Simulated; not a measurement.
# NaSmS2, r2SCAN: a self-consistent calculation at fixed positions

Program: an electronic-structure code (development build), plane waves with its own PAW datasets. The cell is a known structure type with other elements put in, then strained and with its atoms displaced. It was generated, and needn't be a real material.

## Input

Lengths are in Å, energies in eV and positions fractional. Keys for the starting density, mixing and convergence are left out.

```yaml
crystal:
  lattice:
    - [1.887168, 3.449243, -0.000416]
    - [-1.917334, 3.46666, 0.006559]
    - [-0.002304, -2.299017, 6.542448]
  atoms:
    - { symbol: Na, position: [0.067487, 0.005639, 0.973967] }
    - { symbol: Sm, position: [0.474952, 0.52632, 0.481629] }
    - { symbol: S, position: [0.254444, 0.176635, 0.70092] }
    - { symbol: S, position: [0.856095, 0.656699, 0.271419] }
kpoints:
  mp_grid: { grid: [6, 5, 3], shift: [0.0, 0.0, 0.5] }
magnetization:
  spin_polarized: false
scf:
  occupations: { method: fermi_dirac }
  lower_state_search: standard
hamiltonian:
  pseudopotentials: { kind: paw }
  xc: r2scan
basis:
  ecutwfc: 500
```

## Result

- Free energy: -11559.9368 eV per cell, -2889.9842 eV per atom (its zero depends on the PAW datasets)
- Energy extrapolated to zero smearing: -11559.8372 eV per cell
- Valence electrons: 37
- k-points at the start of the run: 46
- Spin: not polarised

Electrons near each atom are the smooth valence density's integral over a sphere (radii in Å: Na 1.40, Sm 1.40, S 1.32). The spheres may overlap, only waves up to 11 Å⁻¹ are summed, and the values aren't ionic charges.

| Atom | Electrons |
|---|---|
| Na 1 | 8.31 |
| Sm 2 | 14.01 |
| S 3 | 5.55 |
| S 4 | 5.60 |

Long-wave Fourier components of the smooth valence density, as the integral over the cell of the density times exp(-iG·r), in electrons:

| h k l | d, Å | Re | Im |
|---|---|---|---|
| 0 0 1 | 6.545 | -7.71 | -0.42 |
| 1 1 -1 | 3.404 | -4.20 | -2.90 |
| 0 1 0 | 3.301 | -2.72 | 1.14 |
| 1 0 0 | 3.273 | -1.07 | -5.02 |
| 0 0 2 | 3.272 | 10.1 | 3.39 |
| 1 1 0 | 3.263 | 9.60 | -4.19 |
| 0 1 -1 | 3.163 | 10.3 | -6.35 |
| 1 0 -1 | 3.148 | 9.40 | -0.90 |
| 1 1 -2 | 2.824 | 17.3 | -6.50 |
| 0 1 1 | 2.770 | 18.1 | 3.10 |
| 1 0 1 | 2.747 | 17.5 | -0.56 |
| 1 1 1 | 2.597 | 0.47 | -2.13 |
| 0 1 -2 | 2.542 | 0.86 | 1.29 |
| 1 0 -2 | 2.539 | -2.26 | -3.98 |

This state isn't known to be the ground state. Spin polarisation was switched off, and a magnetic state may lie much lower.
